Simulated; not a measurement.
# Pb2Ti2O6, r2SCAN: a self-consistent calculation at fixed positions

Program: an electronic-structure code (development build), plane waves with its own PAW datasets. The cell matches entry 2107527 of the Crystallography Open Database, at 1.021 times its volume per atom.

## Input

Lengths are in Å, energies in eV and positions fractional. Keys for the starting density, mixing and convergence are left out.

```yaml
crystal:
  lattice:
    - [3.97458115, 0.0, 0.0]
    - [0.0, 7.9491623, 0.0]
    - [0.0, 0.0, 4.05402444]
  atoms:
    - { symbol: Pb, position: [0.0, 0.0, 0.0] }
    - { symbol: Pb, position: [0.0, 0.5, 0.0] }
    - { symbol: Ti, position: [0.5, 0.25, 0.523] }
    - { symbol: Ti, position: [0.5, 0.75, 0.523] }
    - { symbol: O, position: [0.5, 0.25, 0.066] }
    - { symbol: O, position: [0.5, 0.75, 0.066] }
    - { symbol: O, position: [0.5, 0.0, 0.567] }
    - { symbol: O, position: [0.5, 0.5, 0.567] }
    - { symbol: O, position: [0.0, 0.25, 0.567] }
    - { symbol: O, position: [0.0, 0.75, 0.567] }
kpoints:
  mp_grid: { grid: [5, 3, 5], shift: [0.5, 0.5, 0.5] }
magnetization:
  spin_polarized: false
scf:
  occupations: { method: fermi_dirac }
hamiltonian:
  pseudopotentials: { kind: paw }
  xc: r2scan
basis:
  ecutwfc: 500
```

## Result

- Free energy: -32271.5617 eV per cell, -3227.1562 eV per atom (its zero depends on the PAW datasets)
- Energy extrapolated to zero smearing: -32271.5617 eV per cell
- Valence electrons: 88
- k-points at the start of the run: 18
- Spin: not polarised

Electrons near each atom are the smooth valence density's integral over a sphere (radii in Å: Pb 1.40, Ti 1.40, O 0.95). The spheres may overlap, only waves up to 11 Å⁻¹ are summed, and the values aren't ionic charges.

| Atom | Electrons |
|---|---|
| Pb 1 | 11.76 |
| Pb 2 | 11.76 |
| Ti 3 | 11.72 |
| Ti 4 | 11.72 |
| O 5 | 5.71 |
| O 6 | 5.71 |
| O 7 | 5.71 |
| O 8 | 5.71 |
| O 9 | 5.71 |
| O 10 | 5.71 |

Long-wave Fourier components of the smooth valence density, as its integral over the cell times exp(-iG·r), in electrons:

| h k l | d, Å | Re | Im |
|---|---|---|---|
| 0 0 1 | 4.054 | -7.62 | 6.70 |
| 0 2 0 | 3.975 | -8.68 | 0.00 |
| 1 0 0 | 3.975 | -8.68 | 0.00 |
| 0 2 1 | 2.838 | 19.6 | 1.56 |
| 0 2 -1 | 2.838 | 19.6 | -1.56 |
| 1 0 1 | 2.838 | 19.6 | 1.56 |
| 1 0 -1 | 2.838 | 19.6 | -1.56 |
| 1 2 0 | 2.811 | 18.7 | 0.00 |
| 1 -2 0 | 2.811 | 18.7 | 0.00 |
| 1 2 1 | 2.310 | 19.7 | -7.35 |
| 1 2 -1 | 2.310 | 19.7 | 7.35 |
| 1 -2 1 | 2.310 | 19.7 | -7.35 |
| 1 -2 -1 | 2.310 | 19.7 | 7.35 |
| 0 0 2 | 2.027 | 30.5 | -16.7 |

This state isn't known to be the ground state.
